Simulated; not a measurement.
# Si4Li4Ga4, PBE: a self-consistent calculation at fixed positions

Program: an electronic-structure code (development build), plane waves with its own PAW datasets. The cell is disordered. It was generated, and needn't be a real material.

## Input

Lengths are in Å, energies in eV and positions fractional. Keys for the starting density, mixing and convergence are left out.

```yaml
crystal:
  lattice:
    - [4.740282, -0.422468, 0.502742]
    - [-0.591627, 7.234812, -0.20875]
    - [0.34221, -0.884113, 7.157073]
  atoms:
    - { symbol: Si, position: [0.568894, 0.750488, 0.166161] }
    - { symbol: Si, position: [0.205801, 0.932425, 0.636224] }
    - { symbol: Si, position: [0.002827, 0.633953, 0.423654] }
    - { symbol: Si, position: [0.835182, 0.335496, 0.601782] }
    - { symbol: Li, position: [0.427309, 0.179097, 0.372571] }
    - { symbol: Li, position: [0.006083, 0.571572, 0.979052] }
    - { symbol: Li, position: [0.625358, 0.665486, 0.753209] }
    - { symbol: Li, position: [0.839218, 0.118639, 0.881258] }
    - { symbol: Ga, position: [0.99919, 0.297008, 0.222546] }
    - { symbol: Ga, position: [0.396483, 0.319663, 0.890956] }
    - { symbol: Ga, position: [0.740936, 0.938564, 0.487887] }
    - { symbol: Ga, position: [0.279903, 0.947993, 0.997887] }
kpoints:
  mp_grid: { grid: [4, 3, 3], shift: [0.0, 0.0, 0.5] }
magnetization:
  spin_polarized: false
scf:
  occupations: { method: fermi_dirac }
  lower_state_search: "off"
hamiltonian:
  pseudopotentials: { kind: paw }
  xc: pbe
basis:
  ecutwfc: 420
```

## Result

- Free energy: -18492.5074 eV per cell, -1541.0423 eV per atom (its zero depends on the PAW datasets)
- Energy extrapolated to zero smearing: -18492.4307 eV per cell
- Valence electrons: 80
- k-points at the start of the run: 19
- Spin: not polarised

Electrons near each atom are the smooth valence density's integral over a sphere (radii in Å: Si 1.40, Li 1.40, Ga 1.40). The spheres may overlap, only waves up to 11 Å⁻¹ are summed, and the values aren't ionic charges.

| Atom | Electrons |
|---|---|
| Si 1 | 2.86 |
| Si 2 | 3.13 |
| Si 3 | 3.05 |
| Si 4 | 3.05 |
| Li 5 | 2.59 |
| Li 6 | 2.59 |
| Li 7 | 2.60 |
| Li 8 | 2.72 |
| Ga 9 | 11.85 |
| Ga 10 | 11.80 |
| Ga 11 | 11.95 |
| Ga 12 | 11.84 |

Long-wave Fourier components of the smooth valence density, as the integral over the cell of the density times exp(-iG·r), in electrons:

| h k l | d, Å | Re | Im |
|---|---|---|---|
| 0 1 0 | 7.093 | 12.4 | -10.6 |
| 0 0 1 | 7.064 | 8.26 | -2.01 |
| 0 1 -1 | 5.367 | -1.77 | -8.70 |
| 0 1 1 | 4.708 | -7.34 | -7.88 |
| 1 0 0 | 4.669 | 1.51 | -3.17 |
| 1 -1 0 | 4.201 | 1.22 | 3.91 |
| 1 0 1 | 4.171 | -2.89 | -36.4 |
| 1 -1 1 | 3.982 | 11.8 | -6.64 |
| 1 0 -1 | 3.667 | -7.35 | -9.76 |
| 1 1 0 | 3.655 | -9.68 | -2.89 |
| 0 2 0 | 3.547 | -1.81 | 20.1 |
| 0 0 2 | 3.532 | 12.7 | 9.48 |
| 0 2 -1 | 3.349 | -4.88 | -1.85 |
| 0 1 -2 | 3.340 | 10.8 | 13.1 |

This state isn't known to be the ground state.
